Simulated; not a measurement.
# Fe2Cr4O8, PBE +U: a self-consistent calculation at fixed positions

Program: an electronic-structure code (development build), plane waves with its own PAW datasets. The cell is a known structure type with other elements put in, at an estimated volume. It was generated, and needn't be a real material.

## Input

Lengths are in Å, energies in eV and positions fractional. Keys for the starting density, mixing and convergence are left out.

```yaml
crystal:
  lattice:
    - [-3.02927474, 3.02927474, 3.91017989]
    - [3.02927474, -3.02927474, 3.91017989]
    - [3.02927474, 3.02927474, -3.91017989]
  atoms:
    - { symbol: Fe, position: [0.125, 0.875, 0.25], spin: 4.0 }
    - { symbol: Fe, position: [0.875, 0.125, 0.75], spin: -4.0 }
    - { symbol: Cr, position: [0.0, 0.5, 0.5], spin: 3.0 }
    - { symbol: Cr, position: [0.5, 0.5, 0.5], spin: -3.0 }
    - { symbol: Cr, position: [0.5, 0.5, 0.0], spin: 3.0 }
    - { symbol: Cr, position: [0.5, 0.0, 0.0], spin: -3.0 }
    - { symbol: O, position: [0.7152, 0.248, 0.4672] }
    - { symbol: O, position: [0.248, 0.2808, 0.5328] }
    - { symbol: O, position: [0.2808, 0.248, 0.0328] }
    - { symbol: O, position: [0.248, 0.7152, 0.9672] }
    - { symbol: O, position: [0.2848, 0.752, 0.5328] }
    - { symbol: O, position: [0.752, 0.2848, 0.0328] }
    - { symbol: O, position: [0.7192, 0.752, 0.9672] }
    - { symbol: O, position: [0.752, 0.7192, 0.4672] }
kpoints:
  mp_grid: { grid: [4, 4, 4], shift: [0.5, 0.5, 0.5] }
magnetization:
  spin_polarized: true
scf:
  occupations: { method: methfessel_paxton, width: 0.0794 }
hamiltonian:
  pseudopotentials: { kind: paw }
  xc: pbe
  hubbard:
    projectors: all-electron-ortho-atomic
    sites:
      - { species: Cr, l: d, u_eff: 4.12 }
      - { species: Fe, l: d, u_eff: 5.6 }
basis:
  ecutwfc: 420
```

## Result

- Free energy: -27003.3703 eV per cell, -1928.8122 eV per atom (its zero depends on the PAW datasets)
- Energy extrapolated to zero smearing: -27003.3703 eV per cell
- Valence electrons: 136
- k-points at the start of the run: 32 (the crystal's symmetry wasn't imposed)
- Spin: collinear
- Total spin moment of the cell: about 0.0 μB

Electrons near each atom are the smooth valence density's integral over a sphere (radii in Å: Fe 1.40, Cr 1.40, O 0.95). The spheres may overlap, only waves up to 11 Å⁻¹ are summed, and the values aren't ionic charges. The spin moments are the program's own, from other spheres that don't overlap.

| Atom | Electrons | Spin moment, μB |
|---|---|---|
| Fe 1 | 15.77 | 3.29 |
| Fe 2 | 15.77 | -3.29 |
| Cr 3 | 14.06 | 2.45 |
| Cr 4 | 14.06 | -2.45 |
| Cr 5 | 14.06 | 2.45 |
| Cr 6 | 14.06 | -2.45 |
| O 7 | 5.80 | -0.01 |
| O 8 | 5.80 | 0.01 |
| O 9 | 5.80 | -0.01 |
| O 10 | 5.80 | 0.01 |
| O 11 | 5.80 | 0.03 |
| O 12 | 5.80 | -0.03 |
| O 13 | 5.80 | 0.03 |
| O 14 | 5.80 | -0.03 |

Long-wave Fourier components of the smooth valence density, as its integral over the cell times exp(-iG·r), in electrons:

| h k l | d, Å | Re | Im |
|---|---|---|---|
| 0 1 0 | 4.789 | -8.02 | 0.00 |
| 0 1 -1 | 4.789 | 8.02 | 0.00 |
| 1 0 0 | 4.789 | -8.02 | 0.00 |
| 1 0 -1 | 4.789 | -8.02 | 0.00 |
| 1 -1 1 | 3.029 | -24.3 | 0.00 |
| 1 -1 -1 | 3.029 | 24.3 | 0.00 |
| 0 2 -1 | 2.888 | -21.8 | 0.01 |
| 1 1 0 | 2.888 | 21.9 | -0.01 |
| 1 1 -2 | 2.888 | -21.9 | 0.01 |
| 2 0 -1 | 2.888 | 21.8 | -0.01 |
| 0 1 1 | 2.560 | 27.8 | 0.00 |
| 0 1 -2 | 2.560 | -27.8 | 0.00 |
| 1 0 1 | 2.560 | -27.8 | 0.00 |
| 1 0 -2 | 2.560 | -27.8 | 0.00 |

This state isn't known to be the ground state.
